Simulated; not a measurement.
# Pd2Hg4, PBE: a self-consistent calculation at fixed positions

Program: an electronic-structure code (development build), plane waves with its own PAW datasets. The cell is a known structure type with other elements put in, at an estimated volume. It was generated, and needn't be a real material.

## Input

Lengths are in Å, energies in eV and positions fractional. Keys for the starting density, mixing and convergence are left out.

```yaml
crystal:
  lattice:
    - [-2.29143755, 3.65118657, 4.01440341]
    - [4.5828751, 0.0, 0.0]
    - [2.29143755, 3.65118657, -4.01440341]
  atoms:
    - { symbol: Pd, position: [0.8, 0.55, 0.7] }
    - { symbol: Pd, position: [0.2, 0.45, 0.3] }
    - { symbol: Hg, position: [0.22, 0.16, 0.9] }
    - { symbol: Hg, position: [0.6, 0.16, 0.28] }
    - { symbol: Hg, position: [0.78, 0.84, 0.1] }
    - { symbol: Hg, position: [0.4, 0.84, 0.72] }
kpoints:
  mp_grid: { grid: [4, 5, 4], shift: [0.5, 0.0, 0.5] }
magnetization:
  spin_polarized: false
scf:
  occupations: { method: fermi_dirac }
  lower_state_search: "off"
hamiltonian:
  pseudopotentials: { kind: paw }
  xc: pbe
basis:
  ecutwfc: 420
```

## Result

- Free energy: -69197.5901 eV per cell, -11532.9317 eV per atom (its zero depends on the PAW datasets)
- Energy extrapolated to zero smearing: -69197.5382 eV per cell
- Valence electrons: 116
- k-points at the start of the run: 26
- Spin: not polarised

Electrons near each atom are the smooth valence density's integral over a sphere (radii in Å: Pd 1.40, Hg 1.40). The spheres may overlap, only waves up to 11 Å⁻¹ are summed, and the values aren't ionic charges.

| Atom | Electrons |
|---|---|
| Pd 1 | 16.93 |
| Pd 2 | 16.93 |
| Hg 3 | 18.64 |
| Hg 4 | 18.64 |
| Hg 5 | 18.64 |
| Hg 6 | 18.64 |

Long-wave Fourier components of the smooth valence density, as its integral over the cell times exp(-iG·r), in electrons:

| h k l | d, Å | Re | Im |
|---|---|---|---|
| 0 0 1 | 5.402 | 11.5 | 0.00 |
| 1 0 0 | 5.402 | -11.5 | 0.00 |
| 1 0 -1 | 4.014 | -3.10 | 0.00 |
| 0 1 0 | 3.980 | 5.77 | 0.00 |
| 1 -1 -1 | 3.980 | 5.76 | 0.00 |
| 1 0 1 | 3.651 | 15.2 | 0.00 |
| 0 1 -1 | 2.791 | 28.4 | 0.00 |
| 1 1 0 | 2.791 | -28.4 | 0.00 |
| 1 -1 -2 | 2.791 | 28.4 | 0.00 |
| 2 -1 -1 | 2.791 | -28.4 | 0.00 |
| 0 0 2 | 2.701 | -31.3 | 0.00 |
| 2 0 0 | 2.701 | -31.3 | 0.00 |
| 0 1 2 | 2.691 | 37.8 | 0.00 |
| 1 1 1 | 2.691 | 37.8 | 0.00 |

This state isn't known to be the ground state.
